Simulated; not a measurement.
# Sn2Lu2Pd4, r2SCAN: a self-consistent calculation at fixed positions

Program: an electronic-structure code (development build), plane waves with its own PAW datasets. The cell is disordered. It was generated, and needn't be a real material.

## Input

Lengths are in Å, energies in eV and positions fractional. Keys for the starting density, mixing and convergence are left out.

```yaml
crystal:
  lattice:
    - [5.392145, -1.016666, 0.599109]
    - [0.545682, 5.97928, 0.687288]
    - [0.840472, 0.560169, 4.8211]
  atoms:
    - { symbol: Sn, position: [0.67696, 0.795388, 0.545636] }
    - { symbol: Sn, position: [0.909937, 0.156672, 0.141157] }
    - { symbol: Lu, position: [0.42818, 0.020338, 0.999163] }
    - { symbol: Lu, position: [0.249435, 0.539187, 0.449091] }
    - { symbol: Pd, position: [0.637365, 0.464384, 0.994566] }
    - { symbol: Pd, position: [0.964384, 0.743462, 0.077963] }
    - { symbol: Pd, position: [0.706668, 0.375441, 0.501317] }
    - { symbol: Pd, position: [0.991433, 0.080876, 0.640396] }
kpoints:
  mp_grid: { grid: [4, 3, 4], shift: [0.0, 0.0, 0.5] }
magnetization:
  spin_polarized: false
scf:
  occupations: { method: fermi_dirac }
  lower_state_search: "off"
hamiltonian:
  pseudopotentials: { kind: paw }
  xc: r2scan
basis:
  ecutwfc: 500
```

## Result

- Free energy: -69509.4116 eV per cell, -8688.6764 eV per atom (its zero depends on the PAW datasets)
- Energy extrapolated to zero smearing: -69509.3557 eV per cell
- Valence electrons: 150
- k-points at the start of the run: 24
- Spin: not polarised

Electrons near each atom are the smooth valence density's integral over a sphere (radii in Å: Sn 1.40, Lu 1.40, Pd 1.40). The spheres may overlap, only waves up to 11 Å⁻¹ are summed, and the values aren't ionic charges.

| Atom | Electrons |
|---|---|
| Sn 1 | 12.74 |
| Sn 2 | 12.78 |
| Lu 3 | 22.94 |
| Lu 4 | 22.90 |
| Pd 5 | 17.68 |
| Pd 6 | 17.63 |
| Pd 7 | 17.75 |
| Pd 8 | 17.69 |

Long-wave Fourier components of the smooth valence density, as its integral over the cell times exp(-iG·r), in electrons:

| h k l | d, Å | Re | Im |
|---|---|---|---|
| 0 1 0 | 5.801 | -3.18 | -2.55 |
| 1 0 0 | 5.280 | 1.53 | 16.4 |
| 0 0 1 | 4.591 | 1.18 | -6.64 |
| 1 -1 0 | 4.236 | 0.44 | -5.85 |
| 0 1 1 | 4.191 | 31.4 | 13.8 |
| 1 0 1 | 4.077 | -14.6 | 0.28 |
| 1 1 0 | 3.640 | 16.8 | -0.69 |
| 1 1 1 | 3.546 | -5.15 | -9.95 |
| 0 1 -1 | 3.204 | 20.2 | -8.94 |
| 1 -1 1 | 3.158 | -9.36 | -30.9 |
| 1 -1 -1 | 3.070 | -9.59 | -49.9 |
| 1 0 -1 | 3.065 | -5.74 | 7.27 |
| 0 2 0 | 2.900 | 26.2 | -9.44 |
| 0 2 1 | 2.819 | 0.40 | -0.31 |

This state isn't known to be the ground state.
